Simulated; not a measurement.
# O3H4Ho2, PBE: a self-consistent calculation at fixed positions

Program: an electronic-structure code (development build), plane waves with its own PAW datasets. The cell is a crystal's, with a point defect. It was generated, and needn't be a real material.

## Input

Lengths are in Å, energies in eV and positions fractional. Keys for the starting density, mixing and convergence are left out.

```yaml
crystal:
  lattice:
    - [5.485672, 3.230653, 0.023602]
    - [-1.797251, 3.176428, 0.011648]
    - [0.008179, 0.023125, 5.046607]
  atoms:
    - { symbol: O, position: [0.167612, 0.522753, 0.773315] }
    - { symbol: O, position: [0.657902, 0.010384, 0.762345] }
    - { symbol: O, position: [0.842358, 0.503295, 0.236828] }
    - { symbol: H, position: [0.17018, 0.491331, 0.561202] }
    - { symbol: H, position: [0.657882, 0.999875, 0.578211] }
    - { symbol: H, position: [0.327697, 0.985886, 0.432106] }
    - { symbol: H, position: [0.840699, 0.519921, 0.419153] }
    - { symbol: Ho, position: [0.013343, 0.988273, 0.999929] }
    - { symbol: Ho, position: [0.489836, 0.502689, 0.994849] }
kpoints:
  mp_grid: { grid: [3, 5, 4], shift: [0.0, 0.0, 0.0] }
magnetization:
  spin_polarized: false
scf:
  occupations: { method: fermi_dirac }
  lower_state_search: "off"
hamiltonian:
  pseudopotentials: { kind: paw }
  xc: pbe
basis:
  ecutwfc: 420
```

## Result

- Free energy: -24404.9960 eV per cell, -2711.6662 eV per atom (its zero depends on the PAW datasets)
- Energy extrapolated to zero smearing: -24404.3099 eV per cell
- Valence electrons: 64
- k-points at the start of the run: 31
- Spin: not polarised

Electrons near each atom are the smooth valence density's integral over a sphere (radii in Å: O 0.95, H 0.66, Ho 1.40). The spheres may overlap, only waves up to 11 Å⁻¹ are summed, and the values aren't ionic charges.

| Atom | Electrons |
|---|---|
| O 1 | 5.78 |
| O 2 | 5.87 |
| O 3 | 5.88 |
| H 4 | 0.80 |
| H 5 | 1.15 |
| H 6 | 0.55 |
| H 7 | 1.18 |
| Ho 8 | 19.00 |
| Ho 9 | 18.97 |

Long-wave Fourier components of the smooth valence density, as its integral over the cell times exp(-iG·r), in electrons:

| h k l | d, Å | Re | Im |
|---|---|---|---|
| 1 0 0 | 6.365 | 2.71 | 1.57 |
| 0 0 1 | 5.046 | 33.7 | 5.86 |
| 1 0 1 | 3.969 | 4.88 | -5.70 |
| 1 0 -1 | 3.940 | -3.85 | 1.69 |
| 0 1 0 | 3.649 | -4.71 | 2.00 |
| 1 1 0 | 3.190 | 20.4 | 4.82 |
| 2 0 0 | 3.183 | 20.7 | -4.34 |
| 1 -1 0 | 3.142 | 18.6 | 2.12 |
| 0 1 1 | 2.966 | -1.11 | 5.37 |
| 0 1 -1 | 2.948 | -0.73 | -2.90 |
| 1 1 1 | 2.707 | 13.9 | 0.44 |
| 2 0 1 | 2.701 | 37.6 | -2.79 |
| 1 1 -1 | 2.685 | 37.5 | 1.93 |
| 2 0 -1 | 2.683 | 13.3 | 0.50 |

This state isn't known to be the ground state.
